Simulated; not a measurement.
# Pb4Br8, r2SCAN: a self-consistent calculation at fixed positions

Program: an electronic-structure code (development build), plane waves with its own PAW datasets. The cell is strained, with displaced atoms. It was generated, and needn't be a real material.

## Input

Lengths are in Å, energies in eV and positions fractional. Keys for the starting density, mixing and convergence are left out.

```yaml
crystal:
  lattice:
    - [9.545936, 0.006082, 0.031724]
    - [0.005183, 8.002569, 0.007069]
    - [0.015976, 0.004177, 4.810356]
  atoms:
    - { symbol: Pb, position: [0.081114, 0.270587, 0.252838] }
    - { symbol: Pb, position: [0.914433, 0.726578, 0.767096] }
    - { symbol: Pb, position: [0.585597, 0.225383, 0.76983] }
    - { symbol: Pb, position: [0.398348, 0.773375, 0.244191] }
    - { symbol: Br, position: [0.073558, 0.848161, 0.238406] }
    - { symbol: Br, position: [0.93824, 0.138519, 0.762003] }
    - { symbol: Br, position: [0.579105, 0.625116, 0.756572] }
    - { symbol: Br, position: [0.436073, 0.356413, 0.258604] }
    - { symbol: Br, position: [0.833645, 0.495121, 0.258926] }
    - { symbol: Br, position: [0.179189, 0.511832, 0.734368] }
    - { symbol: Br, position: [0.332774, 0.016773, 0.733189] }
    - { symbol: Br, position: [0.680165, 0.993402, 0.246916] }
kpoints:
  mp_grid: { grid: [2, 3, 4], shift: [0.5, 0.5, 0.5] }
magnetization:
  spin_polarized: false
scf:
  occupations: { method: fermi_dirac }
  lower_state_search: "off"
hamiltonian:
  pseudopotentials: { kind: paw }
  xc: r2scan
basis:
  ecutwfc: 500
```

## Result

- Free energy: -70038.6812 eV per cell, -5836.5568 eV per atom (its zero depends on the PAW datasets)
- Energy extrapolated to zero smearing: -70038.6812 eV per cell
- Valence electrons: 112
- k-points at the start of the run: 12
- Spin: not polarised

Electrons near each atom are the smooth valence density's integral over a sphere (radii in Å: Pb 1.40, Br 1.40). The spheres may overlap, only waves up to 11 Å⁻¹ are summed, and the values aren't ionic charges.

| Atom | Electrons |
|---|---|
| Pb 1 | 11.75 |
| Pb 2 | 11.75 |
| Pb 3 | 11.76 |
| Pb 4 | 11.70 |
| Br 5 | 6.12 |
| Br 6 | 6.11 |
| Br 7 | 6.08 |
| Br 8 | 6.10 |
| Br 9 | 6.08 |
| Br 10 | 6.07 |
| Br 11 | 6.08 |
| Br 12 | 6.07 |

Long-wave Fourier components of the smooth valence density, as the integral over the cell of the density times exp(-iG·r), in electrons:

| h k l | d, Å | Re | Im |
|---|---|---|---|
| 1 0 0 | 9.546 | 1.07 | -0.61 |
| 0 1 0 | 8.003 | -0.38 | -0.32 |
| 1 1 0 | 6.136 | -1.98 | 1.07 |
| 1 -1 0 | 6.129 | -4.05 | -1.83 |
| 0 0 1 | 4.810 | 2.07 | -0.15 |
| 2 0 0 | 4.773 | 19.8 | 0.80 |
| 1 0 1 | 4.307 | -12.1 | 0.89 |
| 1 0 -1 | 4.284 | 12.0 | 2.87 |
| 0 1 1 | 4.126 | 1.30 | 0.48 |
| 0 1 -1 | 4.120 | 0.36 | 0.93 |
| 2 1 0 | 4.101 | -22.7 | -2.73 |
| 2 -1 0 | 4.097 | 22.0 | 3.58 |
| 0 2 0 | 4.001 | -22.0 | -1.70 |
| 1 1 1 | 3.796 | -18.2 | 0.39 |

This state isn't known to be the ground state.
